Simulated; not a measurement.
# Lu4S8Mg2, PBE: a self-consistent calculation at fixed positions

Program: an electronic-structure code (development build), plane waves with its own PAW datasets. The cell matches entry 1536482 of the Crystallography Open Database, at 1.022 times its volume per atom.

## Input

Lengths are in Å, energies in eV and positions fractional. Keys for the starting density, mixing and convergence are left out.

```yaml
crystal:
  lattice:
    - [0.0, 5.5142, 5.5142]
    - [5.5142, 0.0, 5.5142]
    - [5.5142, 5.5142, 0.0]
  atoms:
    - { symbol: Lu, position: [0.625, 0.625, 0.625] }
    - { symbol: Lu, position: [0.125, 0.625, 0.625] }
    - { symbol: Lu, position: [0.625, 0.625, 0.125] }
    - { symbol: Lu, position: [0.625, 0.125, 0.625] }
    - { symbol: S, position: [0.374, 0.374, 0.374] }
    - { symbol: S, position: [0.372, 0.876, 0.876] }
    - { symbol: S, position: [0.374, 0.374, 0.878] }
    - { symbol: S, position: [0.876, 0.372, 0.876] }
    - { symbol: S, position: [0.878, 0.374, 0.374] }
    - { symbol: S, position: [0.876, 0.876, 0.876] }
    - { symbol: S, position: [0.374, 0.878, 0.374] }
    - { symbol: S, position: [0.876, 0.876, 0.372] }
    - { symbol: Mg, position: [0.0, 0.0, 0.0] }
    - { symbol: Mg, position: [0.25, 0.25, 0.25] }
kpoints:
  mp_grid: { grid: [3, 3, 3], shift: [0.0, 0.0, 0.0] }
magnetization:
  spin_polarized: false
scf:
  occupations: { method: fermi_dirac }
  lower_state_search: "off"
hamiltonian:
  pseudopotentials: { kind: paw }
  xc: pbe
basis:
  ecutwfc: 420
```

## Result

- Free energy: -70019.0759 eV per cell, -5001.3626 eV per atom (its zero depends on the PAW datasets)
- Energy extrapolated to zero smearing: -70019.0759 eV per cell
- Valence electrons: 168
- k-points at the start of the run: 4
- Spin: not polarised

Electrons near each atom are the smooth valence density's integral over a sphere (radii in Å: Lu 1.40, S 1.32, Mg 1.40). The spheres may overlap, only waves up to 11 Å⁻¹ are summed, and the values aren't ionic charges.

| Atom | Electrons |
|---|---|
| Lu 1 | 22.75 |
| Lu 2 | 22.75 |
| Lu 3 | 22.75 |
| Lu 4 | 22.75 |
| S 5 | 5.41 |
| S 6 | 5.41 |
| S 7 | 5.41 |
| S 8 | 5.41 |
| S 9 | 5.41 |
| S 10 | 5.41 |
| S 11 | 5.41 |
| S 12 | 5.41 |
| Mg 13 | 9.22 |
| Mg 14 | 9.22 |

Long-wave Fourier components of the smooth valence density, as its integral over the cell times exp(-iG·r), in electrons:

| h k l | d, Å | Re | Im |
|---|---|---|---|
| 0 0 1 | 6.367 | -22.5 | 22.5 |
| 0 1 0 | 6.367 | -22.5 | 22.5 |
| 1 0 0 | 6.367 | -22.5 | 22.5 |
| 1 1 1 | 6.367 | -22.5 | -22.5 |
| 0 1 -1 | 3.899 | 15.5 | 0.00 |
| 1 0 -1 | 3.899 | 15.5 | 0.00 |
| 1 1 2 | 3.899 | 15.5 | 0.00 |
| 1 2 1 | 3.899 | 15.5 | 0.00 |
| 1 -1 0 | 3.899 | 15.5 | 0.00 |
| 2 1 1 | 3.899 | 15.5 | 0.00 |
| 0 1 2 | 3.325 | 33.0 | 33.0 |
| 0 2 1 | 3.325 | 33.0 | 33.0 |
| 1 0 2 | 3.325 | 33.0 | 33.0 |
| 1 1 -1 | 3.325 | 33.0 | -33.0 |

This state isn't known to be the ground state.
